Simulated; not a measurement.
# SrSe, a composed functional: a self-consistent calculation at fixed positions

Program: an electronic-structure code (development build), plane waves with its own PAW datasets. The cell is disordered. It was generated, and needn't be a real material.

## Input

Lengths are in Å, energies in eV and positions fractional. Keys for the starting density, mixing and convergence are left out.

```yaml
crystal:
  lattice:
    - [3.553251, 0.226604, 0.319431]
    - [-0.314414, 4.036657, -0.318666]
    - [-0.483388, -0.106966, 4.612733]
  atoms:
    - { symbol: Sr, position: [0.353576, 0.713606, 0.86951] }
    - { symbol: Se, position: [0.871265, 0.049315, 0.391541] }
kpoints:
  mp_grid: { grid: [5, 5, 4], shift: [0.0, 0.0, 0.0] }
magnetization:
  spin_polarized: false
scf:
  occupations: { method: fermi_dirac }
  lower_state_search: "off"
hamiltonian:
  pseudopotentials: { kind: paw }
  xc: { exchange: { b88: 0.75, rpbe: 0.25 }, correlation: pbe }
basis:
  ecutwfc: 420
```

## Result

- Free energy: -9037.5830 eV per cell, -4518.7915 eV per atom (its zero depends on the PAW datasets)
- Energy extrapolated to zero smearing: -9037.5740 eV per cell
- Valence electrons: 26
- k-points at the start of the run: 51
- Spin: not polarised

Electrons near each atom are the smooth valence density's integral over a sphere (radii in Å: Sr 1.40, Se 1.40). The spheres may overlap, only waves up to 11 Å⁻¹ are summed, and the values aren't ionic charges.

| Atom | Electrons |
|---|---|
| Sr 1 | 7.99 |
| Se 2 | 14.96 |

Long-wave Fourier components of the smooth valence density, as the integral over the cell of the density times exp(-iG·r), in electrons:

| h k l | d, Å | Re | Im |
|---|---|---|---|
| 0 0 1 | 4.618 | -6.05 | -3.71 |
| 0 1 0 | 4.043 | 10.9 | 2.09 |
| 1 0 0 | 3.573 | 5.06 | 4.41 |
| 0 1 -1 | 3.193 | -3.44 | 13.6 |
| 0 1 1 | 2.910 | -13.8 | -1.63 |
| 1 0 -1 | 2.851 | -14.8 | -1.77 |
| 1 0 1 | 2.802 | -0.11 | -14.5 |
| 1 -1 0 | 2.708 | 1.82 | 12.3 |
| 1 1 0 | 2.648 | 12.3 | 3.14 |
| 1 -1 1 | 2.387 | -1.35 | -8.60 |
| 1 1 -1 | 2.375 | -7.77 | -1.55 |
| 0 0 2 | 2.309 | 1.59 | 11.7 |
| 1 -1 -1 | 2.288 | -7.49 | -0.55 |
| 1 1 1 | 2.227 | -0.47 | -6.70 |

This state isn't known to be the ground state.
